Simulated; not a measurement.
# Sn2Pd2, r2SCANh: a self-consistent calculation at fixed positions

Program: an electronic-structure code (development build), plane waves with its own PAW datasets. The cell is a known structure type with other elements put in, at an estimated volume. It was generated, and needn't be a real material.

## Input

Lengths are in Å, energies in eV and positions fractional. Keys for the starting density, mixing and convergence are left out.

```yaml
crystal:
  lattice:
    - [4.245284, 0.0, 0.0]
    - [0.0, 4.245284, 0.0]
    - [0.0, 0.0, 3.65778]
  atoms:
    - { symbol: Sn, position: [0.0, 0.0, 0.0] }
    - { symbol: Pd, position: [0.0, 0.5, 0.5] }
    - { symbol: Pd, position: [0.5, 0.0, 0.5] }
    - { symbol: Sn, position: [0.5, 0.5, 0.0] }
kpoints:
  mp_grid: { grid: [3, 3, 4], shift: [0, 0, 0] }
magnetization:
  spin_polarized: false
scf:
  occupations: { method: gaussian, width: 0.0492 }
hamiltonian:
  pseudopotentials: { kind: paw }
  xc: r2scanh
basis:
  ecutwfc: 500
```

## Result

The hybrid ran on the mesh above. Its free energy and density were then corrected to a 4×4×5 mesh, by adding the change that an r2SCAN run showed between the two meshes.

- Free energy: -26048.5153 eV per cell, -6512.1288 eV per atom (its zero depends on the PAW datasets)
- Valence electrons: 64
- k-points at the start of the run: 9
- Spin: not polarised

Electrons near each atom are the smooth valence density's integral over a sphere (radii in Å: Sn 1.40, Pd 1.40). The spheres may overlap, only waves up to 11 Å⁻¹ are summed, and the values aren't ionic charges.

| Atom | Electrons |
|---|---|
| Sn 1 | 12.44 |
| Pd 2 | 17.53 |
| Pd 3 | 17.53 |
| Sn 4 | 12.44 |

Long-wave Fourier components of the smooth valence density, as its integral over the cell times exp(-iG·r), in electrons:

| h k l | d, Å | Re | Im |
|---|---|---|---|
| 0 0 1 | 3.658 | -7.83 | 0.00 |
| 1 1 0 | 3.002 | -7.11 | 0.00 |
| 1 -1 0 | 3.002 | -7.11 | 0.00 |
| 1 1 1 | 2.321 | 30.7 | 0.00 |
| 1 1 -1 | 2.321 | 30.7 | 0.00 |
| 1 -1 1 | 2.321 | 30.7 | 0.00 |
| 1 -1 -1 | 2.321 | 30.7 | 0.00 |
| 0 2 0 | 2.123 | 27.4 | 0.00 |
| 2 0 0 | 2.123 | 27.4 | 0.00 |
| 0 2 1 | 1.836 | -3.63 | 0.00 |
| 0 2 -1 | 1.836 | -3.63 | 0.00 |
| 2 0 1 | 1.836 | -3.63 | 0.00 |
| 2 0 -1 | 1.836 | -3.63 | 0.00 |
| 0 0 2 | 1.829 | 21.9 | 0.00 |

This state isn't known to be the ground state.
